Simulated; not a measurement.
# Cl4Yb2Al2, r2SCAN: a self-consistent calculation at fixed positions

Program: an electronic-structure code (development build), plane waves with its own PAW datasets. The cell is a known structure type with other elements put in, then strained and with its atoms displaced. It was generated, and needn't be a real material.

## Input

Lengths are in Å, energies in eV and positions fractional. Keys for the starting density, mixing and convergence are left out.

```yaml
crystal:
  lattice:
    - [0.000371, 5.896206, 0.000954]
    - [5.895179, 0.000371, -0.000902]
    - [2.948666, 2.947346, -5.824898]
  atoms:
    - { symbol: Cl, position: [0.387636, 0.363972, 0.76106] }
    - { symbol: Cl, position: [0.631191, 0.147873, 0.263004] }
    - { symbol: Cl, position: [0.881265, 0.868144, 0.758433] }
    - { symbol: Cl, position: [0.071998, 0.597, 0.264501] }
    - { symbol: Yb, position: [0.001846, 0.02288, 0.012559] }
    - { symbol: Yb, position: [0.76572, 0.226672, 0.506566] }
    - { symbol: Al, position: [0.475194, 0.483143, 0.997931] }
    - { symbol: Al, position: [0.245282, 0.738949, 0.506378] }
kpoints:
  mp_grid: { grid: [4, 4, 3], shift: [0.0, 0.0, 0.5] }
magnetization:
  spin_polarized: false
scf:
  occupations: { method: cold, width: 0.0659 }
  lower_state_search: standard
hamiltonian:
  pseudopotentials: { kind: paw }
  xc: r2scan
basis:
  ecutwfc: 500
```

## Result

- Free energy: -33031.2959 eV per cell, -4128.9120 eV per atom (its zero depends on the PAW datasets)
- Energy extrapolated to zero smearing: -33031.2963 eV per cell
- Valence electrons: 82
- k-points at the start of the run: 26
- Spin: not polarised

Electrons near each atom are the smooth valence density's integral over a sphere (radii in Å: Cl 1.28, Yb 1.40, Al 1.40). The spheres may overlap, only waves up to 11 Å⁻¹ are summed, and the values aren't ionic charges.

| Atom | Electrons |
|---|---|
| Cl 1 | 6.43 |
| Cl 2 | 6.41 |
| Cl 3 | 6.36 |
| Cl 4 | 6.43 |
| Yb 5 | 22.21 |
| Yb 6 | 22.42 |
| Al 7 | 1.95 |
| Al 8 | 1.81 |

Long-wave Fourier components of the smooth valence density, as its integral over the cell times exp(-iG·r), in electrons:

| h k l | d, Å | Re | Im |
|---|---|---|---|
| 0 0 1 | 5.825 | -0.37 | -0.76 |
| 1 0 0 | 5.261 | 22.2 | 20.1 |
| 0 1 1 | 5.261 | 15.2 | 15.4 |
| 1 0 1 | 5.260 | 17.1 | -22.5 |
| 0 1 0 | 5.259 | 20.5 | -23.3 |
| 1 1 1 | 4.169 | -1.15 | -3.05 |
| 1 -1 0 | 4.169 | 0.36 | 4.98 |
| 1 -1 -1 | 3.391 | 37.4 | -15.9 |
| 1 1 0 | 3.390 | 35.3 | 13.9 |
| 1 1 2 | 3.390 | 34.8 | -21.5 |
| 1 -1 1 | 3.389 | 37.1 | 12.0 |
| 1 0 -1 | 3.244 | 14.4 | -14.6 |
| 0 1 2 | 3.243 | 17.7 | -21.0 |
| 1 0 2 | 3.243 | 18.4 | 12.1 |

This state isn't known to be the ground state.
